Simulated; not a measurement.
# Nb4Mg4Al2Sb2, BLYP: a self-consistent calculation at fixed positions

Program: an electronic-structure code (development build), plane waves with its own PAW datasets. The cell is a stack of two films. It was generated, and needn't be a real material.

## Input

Lengths are in Å, energies in eV and positions fractional. Keys for the starting density, mixing and convergence are left out.

```yaml
crystal:
  lattice:
    - [4.336815, -0.073902, -0.120514]
    - [-0.096652, 6.242005, -0.27091]
    - [-0.406999, -0.699564, 14.570427]
  atoms:
    - { symbol: Nb, position: [0.69069, 0.933515, 0.265873], spin: 1.0 }
    - { symbol: Nb, position: [0.667666, 0.83501, 0.573866], spin: 1.0 }
    - { symbol: Nb, position: [0.768024, 0.547423, 0.087594], spin: 1.0 }
    - { symbol: Nb, position: [0.718933, 0.533409, 0.385], spin: 1.0 }
    - { symbol: Mg, position: [0.175886, 0.423679, 0.22441] }
    - { symbol: Mg, position: [0.237237, 0.388521, 0.566851] }
    - { symbol: Mg, position: [0.191832, 0.058835, 0.085831] }
    - { symbol: Mg, position: [0.239551, 0.087399, 0.390264] }
    - { symbol: Al, position: [0.190365, 0.02192, 0.773775] }
    - { symbol: Al, position: [0.65346, 0.518977, 0.912835] }
    - { symbol: Sb, position: [0.574031, 0.250708, 0.735745] }
    - { symbol: Sb, position: [0.142218, 0.77894, 0.891375] }
kpoints:
  mp_grid: { grid: [4, 3, 2], shift: [0.0, 0.0, 0.0] }
magnetization:
  spin_polarized: true
scf:
  occupations: { method: fermi_dirac, width: 0.0669 }
hamiltonian:
  pseudopotentials: { kind: paw }
  xc: blyp
basis:
  ecutwfc: 420
```

## Result

- Free energy: -40038.6858 eV per cell, -3336.5571 eV per atom (its zero depends on the PAW datasets)
- Energy extrapolated to zero smearing: -40038.5687 eV per cell
- Valence electrons: 128
- k-points at the start of the run: 14
- Spin: collinear
- Total spin moment of the cell: about 1.2 μB

Electrons near each atom are the smooth valence density's integral over a sphere (radii in Å: Nb 1.40, Mg 1.40, Al 1.40, Sb 1.40). The spheres may overlap, only waves up to 11 Å⁻¹ are summed, and the values aren't ionic charges. The spin moments are the program's own, from other spheres that don't overlap.

| Atom | Electrons | Spin moment, μB |
|---|---|---|
| Nb 1 | 10.96 | 1.00 |
| Nb 2 | 10.92 | 2.11 |
| Nb 3 | 11.05 | -1.00 |
| Nb 4 | 10.93 | -1.14 |
| Mg 5 | 8.88 | -0.02 |
| Mg 6 | 8.72 | 0.01 |
| Mg 7 | 8.70 | 0.01 |
| Mg 8 | 8.85 | 0.03 |
| Al 9 | 2.26 | 0.00 |
| Al 10 | 2.03 | 0.01 |
| Sb 11 | 13.30 | 0.00 |
| Sb 12 | 13.29 | 0.00 |

Long-wave Fourier components of the smooth valence density, as its integral over the cell times exp(-iG·r), in electrons:

| h k l | d, Å | Re | Im |
|---|---|---|---|
| 0 0 1 | 14.508 | -4.90 | -10.8 |
| 0 0 2 | 7.254 | -5.92 | -0.96 |
| 0 1 0 | 6.219 | -2.21 | 1.37 |
| 0 1 -1 | 5.918 | -2.20 | 5.48 |
| 0 1 1 | 5.533 | 1.90 | 11.7 |
| 0 1 -2 | 4.954 | 5.71 | 9.97 |
| 0 0 3 | 4.836 | -0.15 | 0.04 |
| 0 1 2 | 4.519 | -15.4 | 19.8 |
| 1 0 0 | 4.330 | -4.29 | -0.18 |
| 1 0 -1 | 4.216 | 10.7 | 1.32 |
| 1 0 1 | 4.085 | 17.7 | -15.9 |
| 0 1 -3 | 4.002 | 29.7 | -7.55 |
| 1 0 -2 | 3.816 | 3.97 | -11.3 |
| 0 1 3 | 3.657 | -19.8 | -4.74 |

This state isn't known to be the ground state.
